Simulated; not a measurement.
# FeAu, PBE0: a self-consistent calculation at fixed positions

Program: an electronic-structure code (development build), plane waves with its own PAW datasets. The cell is a known structure type with other elements put in, then strained and with its atoms displaced. It was generated, and needn't be a real material.

## Input

Lengths are in Å, energies in eV and positions fractional. Keys for the starting density, mixing and convergence are left out.

```yaml
crystal:
  lattice:
    - [2.960396, 0.080165, -0.070983]
    - [0.080165, 2.862721, -0.080554]
    - [-0.092125, -0.104546, 3.708653]
  atoms:
    - { symbol: Fe, position: [0.933835, 0.020092, 0.023401], spin: 4.0 }
    - { symbol: Au, position: [0.516742, 0.617682, 0.484502], spin: 0.0 }
kpoints:
  mp_grid: { grid: [4, 4, 3], shift: [0, 0, 0] }
magnetization:
  spin_polarized: true
scf:
  occupations: { method: fermi_dirac }
hamiltonian:
  pseudopotentials: { kind: paw }
  xc: pbe0
basis:
  ecutwfc: 420
```

## Result

The hybrid ran on the mesh above. Its free energy and density were then corrected to a 6×6×5 mesh, by adding the change that a PBE run showed between the two meshes.

- Free energy: -17628.3989 eV per cell, -8814.1994 eV per atom (its zero depends on the PAW datasets)
- Valence electrons: 35
- k-points at the start of the run: 26
- Spin: collinear
- Total spin moment of the cell: about 3.3 μB

Electrons near each atom are the smooth valence density's integral over a sphere (radii in Å: Fe 1.40, Au 1.40). The spheres may overlap, only waves up to 11 Å⁻¹ are summed, and the values aren't ionic charges. The spin moments are the program's own, from other spheres that don't overlap.

| Atom | Electrons | Spin moment, μB |
|---|---|---|
| Fe 1 | 15.37 | 3.37 |
| Au 2 | 18.07 | 0.01 |

Long-wave Fourier components of the smooth valence density, as its integral over the cell times exp(-iG·r), in electrons:

| h k l | d, Å | Re | Im |
|---|---|---|---|
| 0 0 1 | 3.701 | -1.18 | -3.19 |
| 1 0 0 | 2.954 | -1.24 | 5.78 |
| 0 1 0 | 2.856 | 2.61 | 6.20 |
| 1 0 -1 | 2.363 | 17.0 | 3.36 |
| 0 1 -1 | 2.323 | 15.3 | -6.33 |
| 1 0 1 | 2.258 | 17.5 | 2.43 |
| 0 1 1 | 2.204 | 15.4 | -7.39 |
| 1 1 0 | 2.110 | 13.5 | -3.23 |
| 1 -1 0 | 2.001 | 12.8 | 8.48 |
| 1 1 -1 | 1.894 | 3.42 | 8.52 |
| 0 0 2 | 1.851 | 13.5 | -1.09 |
| 1 1 1 | 1.778 | 3.32 | 4.90 |
| 1 -1 1 | 1.765 | 2.61 | -0.88 |
| 1 -1 -1 | 1.756 | 0.98 | 1.86 |

This state isn't known to be the ground state.
